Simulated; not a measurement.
# Gd2S4, PBE +U: a self-consistent calculation at fixed positions

Program: an electronic-structure code (development build), plane waves with its own PAW datasets. The cell is a slab in vacuum. It was generated, and needn't be a real material.

## Input

Lengths are in Å, energies in eV and positions fractional. Keys for the starting density, mixing and convergence are left out.

```yaml
crystal:
  lattice:
    - [5.564163, 0.0, 0.0]
    - [2.827784, 4.89292, 0.0]
    - [0.0, 0.0, 19.88910348]
  atoms:
    - { symbol: Gd, position: [0.170757, 0.158079, 0.5299429], spin: 7.0 }
    - { symbol: Gd, position: [0.521896, 0.513447, 0.57263031], spin: -7.0 }
    - { symbol: S, position: [0.700582, 0.708044, 0.42736969] }
    - { symbol: S, position: [0.153109, 0.709156, 0.44493918] }
    - { symbol: S, position: [0.87422, 0.798129, 0.55019677] }
    - { symbol: S, position: [0.676997, 0.198306, 0.42747047] }
kpoints:
  mp_grid: { grid: [4, 4, 1], shift: [0.0, 0.5, 0.0] }
magnetization:
  spin_polarized: true
scf:
  occupations: { method: fermi_dirac }
hamiltonian:
  pseudopotentials: { kind: paw }
  xc: pbe
  hubbard:
    projectors: all-electron-ortho-atomic
    sites: [{ species: Gd, l: f, u: 7.65, j: 0.94 }]
efield:
  axis: 3
  dipole_correction: true
basis:
  ecutwfc: 420
```

## Result

- Free energy: -22271.2793 eV per cell, -3711.8799 eV per atom (its zero depends on the PAW datasets)
- Energy extrapolated to zero smearing: -22271.1934 eV per cell
- Valence electrons: 60
- k-points at the start of the run: 8
- Spin: collinear
- Total spin moment of the cell: about -15.6 μB

Electrons near each atom are the smooth valence density's integral over a sphere (radii in Å: Gd 1.40, S 1.32). The spheres may overlap, only waves up to 11 Å⁻¹ are summed, and the values aren't ionic charges. The spin moments are the program's own, from other spheres that don't overlap.

| Atom | Electrons | Spin moment, μB |
|---|---|---|
| Gd 1 | 15.59 | -7.48 |
| Gd 2 | 15.64 | -7.53 |
| S 3 | 4.98 | 0.12 |
| S 4 | 5.06 | 0.09 |
| S 5 | 5.14 | 0.18 |
| S 6 | 4.97 | 0.09 |

Long-wave Fourier components of the smooth valence density, as its integral over the cell times exp(-iG·r), in electrons:

| h k l | d, Å | Re | Im |
|---|---|---|---|
| 0 0 1 | 19.889 | -55.0 | 5.66 |
| 0 0 2 | 9.945 | 41.5 | -10.4 |
| 0 0 3 | 6.630 | -23.8 | 13.6 |
| 0 0 4 | 4.972 | 6.73 | -15.0 |
| 0 1 0 | 4.893 | -5.74 | -1.98 |
| 1 1 0 | 4.856 | 7.15 | -7.44 |
| 1 0 0 | 4.817 | -4.77 | -2.63 |
| 0 1 1 | 4.751 | 6.21 | -1.46 |
| 0 1 -1 | 4.751 | 2.76 | 6.25 |
| 1 1 1 | 4.718 | -2.10 | 10.6 |
| 1 1 -1 | 4.718 | -9.61 | 4.08 |
| 1 0 1 | 4.682 | 6.22 | 0.30 |
| 1 0 -1 | 4.682 | 0.74 | 6.47 |
| 0 1 2 | 4.390 | -4.43 | 3.02 |

This state isn't known to be the ground state.
